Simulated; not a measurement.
# B2F, r2SCAN: a self-consistent calculation at fixed positions

Program: an electronic-structure code (development build), plane waves with its own PAW datasets. The cell is a known structure type with other elements put in, at an estimated volume, with no exact symmetry. It was generated, and needn't be a real material.

## Input

Lengths are in Å, energies in eV and positions fractional. Keys for the starting density, mixing and convergence are left out.

```yaml
crystal:
  lattice:
    - [1.44040947, 2.51106991, -0.01391751]
    - [-1.42551436, 2.502471, -0.00375645]
    - [-0.01276261, -0.01281529, 3.58460137]
  atoms:
    - { symbol: B, position: [0.318731, 0.333596, 0.492337] }
    - { symbol: B, position: [0.64811, 0.697036, 0.472819] }
    - { symbol: F, position: [0.05769, 0.986356, 0.002857] }
kpoints:
  mp_grid: { grid: [7, 7, 5], shift: [0.5, 0.5, 0.0] }
magnetization:
  spin_polarized: false
scf:
  occupations: { method: gaussian, width: 0.1085 }
  lower_state_search: "off"
hamiltonian:
  pseudopotentials: { kind: paw }
  xc: r2scan
basis:
  ecutwfc: 500
```

## Result

- Free energy: -1118.6907 eV per cell, -372.8969 eV per atom (its zero depends on the PAW datasets)
- Energy extrapolated to zero smearing: -1118.6873 eV per cell
- Valence electrons: 13
- k-points at the start of the run: 123
- Spin: not polarised

Electrons near each atom are the smooth valence density's integral over a sphere (radii in Å: B 1.15, F 0.96). The spheres may overlap, only waves up to 11 Å⁻¹ are summed, and the values aren't ionic charges.

| Atom | Electrons |
|---|---|
| B 1 | 3.09 |
| B 2 | 3.10 |
| F 3 | 6.63 |

Long-wave Fourier components of the smooth valence density, as its integral over the cell times exp(-iG·r), in electrons:

| h k l | d, Å | Re | Im |
|---|---|---|---|
| 0 0 1 | 3.584 | 2.45 | -0.46 |
| 1 1 0 | 2.507 | 3.67 | -1.34 |
| 1 0 0 | 2.494 | 3.69 | -1.80 |
| 0 1 0 | 2.482 | 4.20 | 0.47 |
| 1 1 -1 | 2.061 | 4.67 | -1.12 |
| 1 0 -1 | 2.057 | 4.40 | -1.39 |
| 1 1 1 | 2.047 | 4.56 | -1.12 |
| 0 1 1 | 2.043 | 4.47 | 0.28 |
| 1 0 1 | 2.038 | 4.34 | -1.40 |
| 0 1 -1 | 2.038 | 4.40 | 0.35 |
| 0 0 2 | 1.792 | 4.68 | 0.10 |
| 1 1 -2 | 1.463 | 2.17 | -0.53 |
| 1 0 -2 | 1.462 | 2.17 | -0.78 |
| 0 1 2 | 1.455 | 2.34 | 0.10 |

This state isn't known to be the ground state.
